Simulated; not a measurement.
# Zr2OsHf6, a composed functional: a self-consistent calculation at fixed positions

Program: an electronic-structure code (development build), plane waves with its own PAW datasets. The cell is a known structure type with other elements put in, at an estimated volume. It was generated, and needn't be a real material.

## Input

Lengths are in Å, energies in eV and positions fractional. Keys for the starting density, mixing and convergence are left out.

```yaml
crystal:
  lattice:
    - [7.272862, 0.0, 0.0]
    - [-3.636431, 6.298487, 0.0]
    - [0.0, 0.0, 3.684586]
  atoms:
    - { symbol: Zr, position: [0.3333, 0.6667, 0.0] }
    - { symbol: Zr, position: [0.6667, 0.3333, 0.0] }
    - { symbol: Os, position: [0.0, 0.0, 0.5] }
    - { symbol: Hf, position: [0.6126, 0.0, 0.5] }
    - { symbol: Hf, position: [0.3874, 0.3874, 0.5] }
    - { symbol: Hf, position: [0.0, 0.6126, 0.5] }
    - { symbol: Hf, position: [0.2386, 0.0, 0.0] }
    - { symbol: Hf, position: [0.7614, 0.7614, 0.0] }
    - { symbol: Hf, position: [0.0, 0.2386, 0.0] }
kpoints:
  mp_grid: { grid: [3, 3, 5], shift: [0.0, 0.0, 0.0] }
magnetization:
  spin_polarized: false
scf:
  occupations: { method: fermi_dirac, width: 0.0138 }
  lower_state_search: "off"
hamiltonian:
  pseudopotentials: { kind: paw }
  xc:
    exchange: { pbe: { weight: 1.0, kappa: 0.574, mu: 0.1186 } }
    correlation: lda
basis:
  ecutwfc: 420
```

## Result

- Free energy: -113576.8023 eV per cell, -12619.6447 eV per atom (its zero depends on the PAW datasets)
- Energy extrapolated to zero smearing: -113576.7966 eV per cell
- Valence electrons: 196
- k-points at the start of the run: 12
- Spin: not polarised

Electrons near each atom are the smooth valence density's integral over a sphere (radii in Å: Zr 1.40, Os 1.40, Hf 1.40). The spheres may overlap, only waves up to 11 Å⁻¹ are summed, and the values aren't ionic charges.

| Atom | Electrons |
|---|---|
| Zr 1 | 10.56 |
| Zr 2 | 10.56 |
| Os 3 | 15.73 |
| Hf 4 | 24.23 |
| Hf 5 | 24.23 |
| Hf 6 | 24.23 |
| Hf 7 | 24.52 |
| Hf 8 | 24.51 |
| Hf 9 | 24.52 |

Long-wave Fourier components of the smooth valence density, as its integral over the cell times exp(-iG·r), in electrons:

| h k l | d, Å | Re | Im |
|---|---|---|---|
| 1 0 0 | 6.298 | 18.5 | 0.00 |
| 0 1 0 | 6.298 | 18.5 | 0.00 |
| 1 -1 0 | 6.298 | 18.5 | 0.00 |
| 0 0 1 | 3.685 | 3.97 | 0.00 |
| 1 1 0 | 3.636 | -17.6 | 8.49 |
| 1 -2 0 | 3.636 | -17.6 | 8.49 |
| 2 -1 0 | 3.636 | -17.6 | -8.49 |
| 0 1 1 | 3.180 | 14.0 | 0.00 |
| 0 1 -1 | 3.180 | 14.0 | 0.00 |
| 1 0 1 | 3.180 | 14.0 | 0.00 |
| 1 0 -1 | 3.180 | 14.0 | 0.00 |
| 1 -1 1 | 3.180 | 14.0 | 0.00 |
| 1 -1 -1 | 3.180 | 14.0 | 0.00 |
| 2 0 0 | 3.149 | 9.20 | 0.00 |

This state isn't known to be the ground state.
